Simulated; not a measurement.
# S7TaP2K, r2SCAN: a self-consistent calculation at fixed positions

Program: an electronic-structure code (development build), plane waves with its own PAW datasets. The cell is a known structure type with other elements put in, at an estimated volume. It was generated, and needn't be a real material.

## Input

Lengths are in Å, energies in eV and positions fractional. Keys for the starting density, mixing and convergence are left out.

```yaml
crystal:
  lattice:
    - [4.296779, 4.809663, 0.0]
    - [4.296779, -4.809663, 0.0]
    - [0.954429, 0.0, -6.288607]
  atoms:
    - { symbol: S, position: [0.68501, 0.63181, 0.2895] }
    - { symbol: S, position: [0.36819, 0.31499, 0.7105] }
    - { symbol: S, position: [0.014, 0.986, 0.0] }
    - { symbol: S, position: [0.8589, 0.5259, 0.8233] }
    - { symbol: S, position: [0.4741, 0.1411, 0.1767] }
    - { symbol: S, position: [0.181, 0.5426, 0.2334] }
    - { symbol: S, position: [0.4574, 0.819, 0.7666] }
    - { symbol: Ta, position: [0.5, 0.5, 0.0] }
    - { symbol: P, position: [0.94832, 0.65352, 0.0836] }
    - { symbol: P, position: [0.34648, 0.05168, 0.9164] }
    - { symbol: K, position: [0.893, 0.107, 0.5] }
kpoints:
  mp_grid: { grid: [3, 3, 3], shift: [0.5, 0.5, 0.0] }
magnetization:
  spin_polarized: false
scf:
  occupations: { method: fermi_dirac }
  lower_state_search: "off"
hamiltonian:
  pseudopotentials: { kind: paw }
  xc: r2scan
basis:
  ecutwfc: 500
```

## Result

- Free energy: -19352.9060 eV per cell, -1759.3551 eV per atom (its zero depends on the PAW datasets)
- Energy extrapolated to zero smearing: -19352.8527 eV per cell
- Valence electrons: 74
- k-points at the start of the run: 10
- Spin: not polarised

Electrons near each atom are the smooth valence density's integral over a sphere (radii in Å: S 1.32, Ta 1.40, P 1.39, K 1.40). The spheres may overlap, only waves up to 11 Å⁻¹ are summed, and the values aren't ionic charges.

| Atom | Electrons |
|---|---|
| S 1 | 5.55 |
| S 2 | 5.55 |
| S 3 | 5.52 |
| S 4 | 5.55 |
| S 5 | 5.55 |
| S 6 | 5.56 |
| S 7 | 5.56 |
| Ta 8 | 11.31 |
| P 9 | 5.62 |
| P 10 | 5.62 |
| K 11 | 7.79 |

Long-wave Fourier components of the smooth valence density, as its integral over the cell times exp(-iG·r), in electrons:

| h k l | d, Å | Re | Im |
|---|---|---|---|
| 0 1 0 | 6.368 | -8.44 | -0.42 |
| 1 0 0 | 6.368 | -8.44 | 0.42 |
| 0 0 1 | 6.289 | 17.9 | 0.00 |
| 1 -1 0 | 4.810 | 11.8 | -3.98 |
| 0 1 1 | 4.750 | -7.00 | 8.70 |
| 1 0 1 | 4.750 | -7.00 | -8.70 |
| 1 1 0 | 4.248 | 4.05 | 0.00 |
| 0 1 -1 | 4.242 | -11.0 | 2.10 |
| 1 0 -1 | 4.242 | -11.0 | -2.10 |
| 1 -1 1 | 3.820 | 5.55 | -12.2 |
| 1 -1 -1 | 3.820 | 5.55 | -12.2 |
| 1 1 1 | 3.794 | 6.93 | 0.00 |
| 1 1 -1 | 3.298 | -4.65 | 0.00 |
| 0 2 0 | 3.184 | 12.3 | -11.2 |

This state isn't known to be the ground state.
